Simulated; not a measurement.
# Tl2Se4In2, a composed functional: a self-consistent calculation at fixed positions

Program: an electronic-structure code (development build), plane waves with its own PAW datasets. The cell is a known structure type with other elements put in, at an estimated volume. It was generated, and needn't be a real material.

## Input

Lengths are in Å, energies in eV and positions fractional. Keys for the starting density, mixing and convergence are left out.

```yaml
crystal:
  lattice:
    - [-4.037043, 4.037043, 3.421582]
    - [4.037043, -4.037043, 3.421582]
    - [4.037043, 4.037043, -3.421582]
  atoms:
    - { symbol: Tl, position: [0.25, 0.25, 0.0] }
    - { symbol: Tl, position: [0.75, 0.75, 0.0] }
    - { symbol: Se, position: [0.68, 0.18, 0.86] }
    - { symbol: Se, position: [0.18, 0.32, 0.5] }
    - { symbol: Se, position: [0.32, 0.82, 0.14] }
    - { symbol: Se, position: [0.82, 0.68, 0.5] }
    - { symbol: In, position: [0.75, 0.25, 0.5] }
    - { symbol: In, position: [0.25, 0.75, 0.5] }
kpoints:
  mp_grid: { grid: [4, 4, 3], shift: [0.0, 0.0, 0.5] }
magnetization:
  spin_polarized: false
scf:
  occupations: { method: fermi_dirac }
  lower_state_search: "off"
hamiltonian:
  pseudopotentials: { kind: paw }
  xc: { exchange: rpbe, correlation: lda }
basis:
  ecutwfc: 420
```

## Result

- Free energy: -56492.1994 eV per cell, -7061.5249 eV per atom (its zero depends on the PAW datasets)
- Energy extrapolated to zero smearing: -56492.1989 eV per cell
- Valence electrons: 116
- k-points at the start of the run: 17
- Spin: not polarised

Electrons near each atom are the smooth valence density's integral over a sphere (radii in Å: Tl 1.40, Se 1.40, In 1.40). The spheres may overlap, only waves up to 11 Å⁻¹ are summed, and the values aren't ionic charges.

| Atom | Electrons |
|---|---|
| Tl 1 | 11.19 |
| Tl 2 | 11.19 |
| Se 3 | 15.03 |
| Se 4 | 15.03 |
| Se 5 | 15.03 |
| Se 6 | 15.03 |
| In 7 | 11.41 |
| In 8 | 11.41 |

Long-wave Fourier components of the smooth valence density, as its integral over the cell times exp(-iG·r), in electrons:

| h k l | d, Å | Re | Im |
|---|---|---|---|
| 0 0 1 | 5.709 | -10.7 | 0.00 |
| 1 -1 0 | 5.709 | -10.7 | 0.00 |
| 1 -1 1 | 4.037 | 3.79 | 0.00 |
| 1 -1 -1 | 4.037 | 3.79 | 0.00 |
| 1 1 -1 | 3.422 | 15.2 | 0.00 |
| 0 1 1 | 3.193 | 31.8 | 0.00 |
| 0 1 -2 | 3.193 | -31.8 | 0.00 |
| 1 0 1 | 3.193 | -31.8 | 0.00 |
| 1 0 -2 | 3.193 | 31.8 | 0.00 |
| 1 -2 0 | 3.193 | -31.8 | 0.00 |
| 1 -2 1 | 3.193 | 31.8 | 0.00 |
| 2 -1 0 | 3.193 | 31.8 | 0.00 |
| 2 -1 -1 | 3.193 | -31.8 | 0.00 |
| 0 2 -1 | 2.935 | -6.59 | 0.00 |

This state isn't known to be the ground state.
